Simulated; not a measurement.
# Ca2CrO4, r2SCAN +U with spin-orbit coupling: a self-consistent calculation at fixed positions

Program: an electronic-structure code (development build), plane waves with its own PAW datasets. The cell is a known structure type with other elements put in, at an estimated volume. It was generated, and needn't be a real material.

## Input

Lengths are in Å, energies in eV and positions fractional. Keys for the starting density, mixing and convergence are left out.

```yaml
crystal:
  lattice:
    - [0.0, 3.725379, 0.0]
    - [3.725379, 0.0, 0.0]
    - [1.862689, 1.862689, -6.112085]
  atoms:
    - { symbol: Ca, position: [0.3538, 0.3538, 0.2924] }
    - { symbol: Ca, position: [0.6462, 0.6462, 0.7076] }
    - { symbol: Cr, position: [0.0, 0.0, 0.0], spin: 3, spin_axis: [0.0, 1.0, 0.0] }
    - { symbol: O, position: [0.5, 0.0, 0.0] }
    - { symbol: O, position: [0.0, 0.5, 0.0] }
    - { symbol: O, position: [0.163, 0.163, 0.674] }
    - { symbol: O, position: [0.837, 0.837, 0.326] }
kpoints:
  mp_grid: { grid: [5, 5, 3], shift: [0.0, 0.0, 0.5] }
magnetization:
  noncollinear: true
  spin_orbit: true
scf:
  occupations: { method: fermi_dirac }
hamiltonian:
  pseudopotentials: { kind: paw_fr }
  xc: r2scan
  hubbard:
    projectors: all-electron-ortho-atomic
    sites: [{ species: Cr, l: d, u_eff: 5.45 }]
basis:
  ecutwfc: 500
```

## Result

- Free energy: -9303.0089 eV per cell, -1329.0013 eV per atom (its zero depends on the PAW datasets)
- Energy extrapolated to zero smearing: -9302.9595 eV per cell
- Valence electrons: 58
- k-points at the start of the run: 38
- Spin: spinor wavefunctions
- Total spin moment of the cell: about (0.0, 2.0, 0.0) μB

Electrons near each atom are the smooth valence density's integral over a sphere (radii in Å: Ca 1.40, Cr 1.40, O 0.95). The spheres may overlap, only waves up to 11 Å⁻¹ are summed, and the values aren't ionic charges. The spin moments are the program's own, under a smooth weight round each atom that overlaps its neighbours', so an atom can show some of a neighbour's spin and they needn't add up to the total.

| Atom | Electrons | Spin moment (x, y, z), μB |
|---|---|---|
| Ca 1 | 8.46 | 0.00, 0.00, 0.00 |
| Ca 2 | 8.46 | 0.00, 0.00, 0.00 |
| Cr 3 | 14.79 | 0.00, 2.26, 0.00 |
| O 4 | 5.82 | 0.00, 0.15, 0.00 |
| O 5 | 5.82 | 0.00, 0.15, 0.00 |
| O 6 | 5.67 | 0.00, 0.01, 0.00 |
| O 7 | 5.67 | 0.00, 0.01, 0.00 |

Eigenvalues of the Hubbard occupation matrices (spin and orbital together):

- Cr 3 3d: 0.10 0.10 0.11 0.27 0.28 0.35 0.36 0.72 0.97 0.97

Long-wave Fourier components of the smooth valence density, as its integral over the cell times exp(-iG·r), in electrons:

| h k l | d, Å | Re | Im |
|---|---|---|---|
| 0 0 1 | 6.112 | 14.0 | 0.00 |
| 0 1 0 | 3.564 | 7.59 | 0.00 |
| 0 1 1 | 3.564 | 7.59 | 0.00 |
| 1 0 0 | 3.564 | 7.59 | 0.00 |
| 1 0 1 | 3.564 | 7.59 | 0.00 |
| 0 0 2 | 3.056 | 3.23 | 0.00 |
| 0 1 2 | 2.749 | 9.72 | 0.00 |
| 0 1 -1 | 2.749 | 9.72 | 0.00 |
| 1 0 2 | 2.749 | 9.72 | 0.00 |
| 1 0 -1 | 2.749 | 9.72 | 0.00 |
| 1 1 1 | 2.634 | 18.4 | 0.00 |
| 1 -1 0 | 2.634 | 18.4 | 0.00 |
| 1 1 0 | 2.419 | -5.78 | 0.00 |
| 1 1 2 | 2.419 | -5.78 | 0.00 |

This state isn't known to be the ground state.
